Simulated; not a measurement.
# Ba2Zn2F8, PBE: a self-consistent calculation at fixed positions

Program: an electronic-structure code (development build), plane waves with its own PAW datasets. The cell is a slab in vacuum. It was generated, and needn't be a real material.

## Input

Lengths are in Å, energies in eV and positions fractional. Keys for the starting density, mixing and convergence are left out.

```yaml
crystal:
  lattice:
    - [5.872143, 0.0, 0.0]
    - [-0.033543, 4.224474, 0.0]
    - [0.0, 0.0, 23.43376483]
  atoms:
    - { symbol: Ba, position: [0.538505, 0.063029, 0.39987216] }
    - { symbol: Ba, position: [0.03669, 0.568352, 0.52811353] }
    - { symbol: Zn, position: [0.007779, 0.552552, 0.3640317] }
    - { symbol: Zn, position: [0.508995, 0.079493, 0.5668984] }
    - { symbol: F, position: [0.808679, 0.571814, 0.43586243] }
    - { symbol: F, position: [0.306247, 0.066048, 0.50063088] }
    - { symbol: F, position: [0.273745, 0.551689, 0.41126877] }
    - { symbol: F, position: [0.766852, 0.067943, 0.51905599] }
    - { symbol: F, position: [0.678394, 0.118778, 0.64198876] }
    - { symbol: F, position: [0.181708, 0.076157, 0.60052707] }
    - { symbol: F, position: [0.968562, 0.067317, 0.35801124] }
    - { symbol: F, position: [0.494879, 0.572708, 0.57925022] }
kpoints:
  mp_grid: { grid: [3, 4, 1], shift: [0.0, 0.0, 0.0] }
magnetization:
  spin_polarized: false
scf:
  occupations: { method: fermi_dirac }
hamiltonian:
  pseudopotentials: { kind: paw }
  xc: pbe
basis:
  ecutwfc: 420
efield:
  axis: 3
  dipole_correction: true
```

## Result

- Free energy: -25012.6769 eV per cell, -2084.3897 eV per atom (its zero depends on the PAW datasets)
- Energy extrapolated to zero smearing: -25012.5432 eV per cell
- Valence electrons: 100
- k-points at the start of the run: 7
- Spin: not polarised

Electrons near each atom are the smooth valence density's integral over a sphere (radii in Å: Ba 1.40, Zn 1.40, F 0.96). The spheres may overlap, only waves up to 11 Å⁻¹ are summed, and the values aren't ionic charges.

| Atom | Electrons |
|---|---|
| Ba 1 | 7.32 |
| Ba 2 | 7.34 |
| Zn 3 | 11.37 |
| Zn 4 | 11.67 |
| F 5 | 6.71 |
| F 6 | 6.72 |
| F 7 | 6.72 |
| F 8 | 6.73 |
| F 9 | 6.49 |
| F 10 | 6.62 |
| F 11 | 6.67 |
| F 12 | 6.65 |

Long-wave Fourier components of the smooth valence density, as its integral over the cell times exp(-iG·r), in electrons:

| h k l | d, Å | Re | Im |
|---|---|---|---|
| 0 0 1 | 23.434 | -82.9 | -6.06 |
| 0 0 2 | 11.717 | 41.8 | 5.31 |
| 0 0 3 | 7.811 | 0.35 | 3.42 |
| 1 0 0 | 5.872 | -0.17 | 1.14 |
| 0 0 4 | 5.858 | -23.6 | -14.9 |
| 1 0 1 | 5.696 | 1.85 | -16.2 |
| 1 0 -1 | 5.696 | 3.96 | 16.5 |
| 1 0 2 | 5.250 | -7.82 | 19.9 |
| 1 0 -2 | 5.250 | -8.50 | -24.6 |
| 1 0 3 | 4.694 | 11.9 | -12.5 |
| 1 0 -3 | 4.694 | 7.58 | 18.0 |
| 0 0 5 | 4.687 | 23.0 | 21.8 |
| 0 1 0 | 4.224 | 9.45 | -8.60 |
| 0 1 1 | 4.157 | -1.33 | 18.9 |

This state isn't known to be the ground state.
